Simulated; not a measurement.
# Li4O16P4Ni4As, LDA: a self-consistent calculation at fixed positions

Program: an electronic-structure code (development build), plane waves with its own PAW datasets. The cell is a crystal's, with a point defect. It was generated, and needn't be a real material.

## Input

Lengths are in Å, energies in eV and positions fractional. Keys for the starting density, mixing and convergence are left out.

```yaml
crystal:
  lattice:
    - [8.134611, 4.2714, 0.006655]
    - [2.673175, -4.195527, 0.039445]
    - [-0.026346, 0.042078, -6.340624]
  atoms:
    - { symbol: Li, position: [0.342279, 0.995953, 0.751122] }
    - { symbol: Li, position: [0.844377, 0.496431, 0.736933] }
    - { symbol: Li, position: [0.160534, 0.508857, 0.243028] }
    - { symbol: Li, position: [0.664718, 0.018984, 0.247282] }
    - { symbol: O, position: [0.125076, 0.635346, 0.947962] }
    - { symbol: O, position: [0.622162, 0.122624, 0.951948] }
    - { symbol: O, position: [0.371641, 0.859064, 0.452884] }
    - { symbol: O, position: [0.878367, 0.36601, 0.454698] }
    - { symbol: O, position: [0.374011, 0.880472, 0.052466] }
    - { symbol: O, position: [0.880051, 0.365079, 0.04434] }
    - { symbol: O, position: [0.125187, 0.61171, 0.540997] }
    - { symbol: O, position: [0.61546, 0.134064, 0.545795] }
    - { symbol: P, position: [0.183354, 0.466635, 0.753603] }
    - { symbol: P, position: [0.676782, 0.967819, 0.743381] }
    - { symbol: P, position: [0.331064, 0.020269, 0.258108] }
    - { symbol: P, position: [0.82211, 0.522177, 0.256364] }
    - { symbol: O, position: [0.353064, 0.418496, 0.746143] }
    - { symbol: O, position: [0.848314, 0.91595, 0.747859] }
    - { symbol: O, position: [0.154483, 0.089503, 0.246957] }
    - { symbol: O, position: [0.661314, 0.586135, 0.248653] }
    - { symbol: O, position: [0.378057, 0.317025, 0.252343] }
    - { symbol: O, position: [0.877938, 0.804895, 0.258223] }
    - { symbol: O, position: [0.124805, 0.188686, 0.756507] }
    - { symbol: O, position: [0.616868, 0.694594, 0.748758] }
    - { symbol: Ni, position: [0.001781, 0.003711, 0.997051] }
    - { symbol: Ni, position: [0.492144, 0.522652, 0.012264] }
    - { symbol: Ni, position: [0.002218, 0.005582, 0.505324] }
    - { symbol: Ni, position: [0.498532, 0.495122, 0.513612] }
    - { symbol: As, position: [0.218792, 0.839307, 0.481857] }
kpoints:
  mp_grid: { grid: [2, 4, 3], shift: [0.0, 0.0, 0.5] }
magnetization:
  spin_polarized: false
scf:
  occupations: { method: methfessel_paxton, width: 0.2394 }
  lower_state_search: "off"
hamiltonian:
  pseudopotentials: { kind: paw }
  xc: lda
basis:
  ecutwfc: 420
```

## Result

- Free energy: -40452.5795 eV per cell, -1394.9165 eV per atom (its zero depends on the PAW datasets)
- Energy extrapolated to zero smearing: -40452.5431 eV per cell
- Valence electrons: 215
- k-points at the start of the run: 14
- Spin: not polarised

Electrons near each atom are the smooth valence density's integral over a sphere (radii in Å: Li 1.40, O 0.95, P 1.39, Ni 1.38, As 1.40). The spheres may overlap, only waves up to 11 Å⁻¹ are summed, and the values aren't ionic charges.

| Atom | Electrons |
|---|---|
| Li 1 | 3.41 |
| Li 2 | 3.19 |
| Li 3 | 3.43 |
| Li 4 | 3.15 |
| O 5 | 5.82 |
| O 6 | 5.79 |
| O 7 | 6.50 |
| O 8 | 5.85 |
| O 9 | 5.88 |
| O 10 | 5.77 |
| O 11 | 6.19 |
| O 12 | 5.81 |
| P 13 | 9.43 |
| P 14 | 9.29 |
| P 15 | 10.01 |
| P 16 | 9.65 |
| O 17 | 5.84 |
| O 18 | 5.82 |
| O 19 | 5.81 |
| O 20 | 5.90 |
| O 21 | 5.81 |
| O 22 | 5.85 |
| O 23 | 5.88 |
| O 24 | 5.88 |
| Ni 25 | 17.40 |
| Ni 26 | 17.36 |
| Ni 27 | 17.84 |
| Ni 28 | 17.58 |
| As 29 | 18.54 |

Long-wave Fourier components of the smooth valence density, as the integral over the cell of the density times exp(-iG·r), in electrons:

| h k l | d, Å | Re | Im |
|---|---|---|---|
| 1 0 0 | 9.156 | 2.42 | -15.6 |
| 0 0 1 | 6.340 | -13.9 | -0.57 |
| 1 0 1 | 5.212 | -3.51 | 11.1 |
| 1 0 -1 | 5.212 | -1.04 | 11.4 |
| 0 1 0 | 4.957 | 6.58 | 10.9 |
| 2 0 0 | 4.578 | 34.9 | -2.90 |
| 1 1 0 | 4.520 | 56.6 | -6.40 |
| 1 -1 0 | 4.214 | 40.7 | -4.53 |
| 0 1 -1 | 3.935 | -6.11 | -7.37 |
| 0 1 1 | 3.876 | -3.26 | -6.60 |
| 2 0 1 | 3.711 | 22.4 | 7.85 |
| 2 0 -1 | 3.711 | -2.10 | 1.12 |
| 1 1 -1 | 3.706 | 3.09 | 2.10 |
| 1 1 1 | 3.656 | -23.8 | 1.54 |

This state isn't known to be the ground state. Spin polarisation was switched off, and a magnetic state may lie much lower.
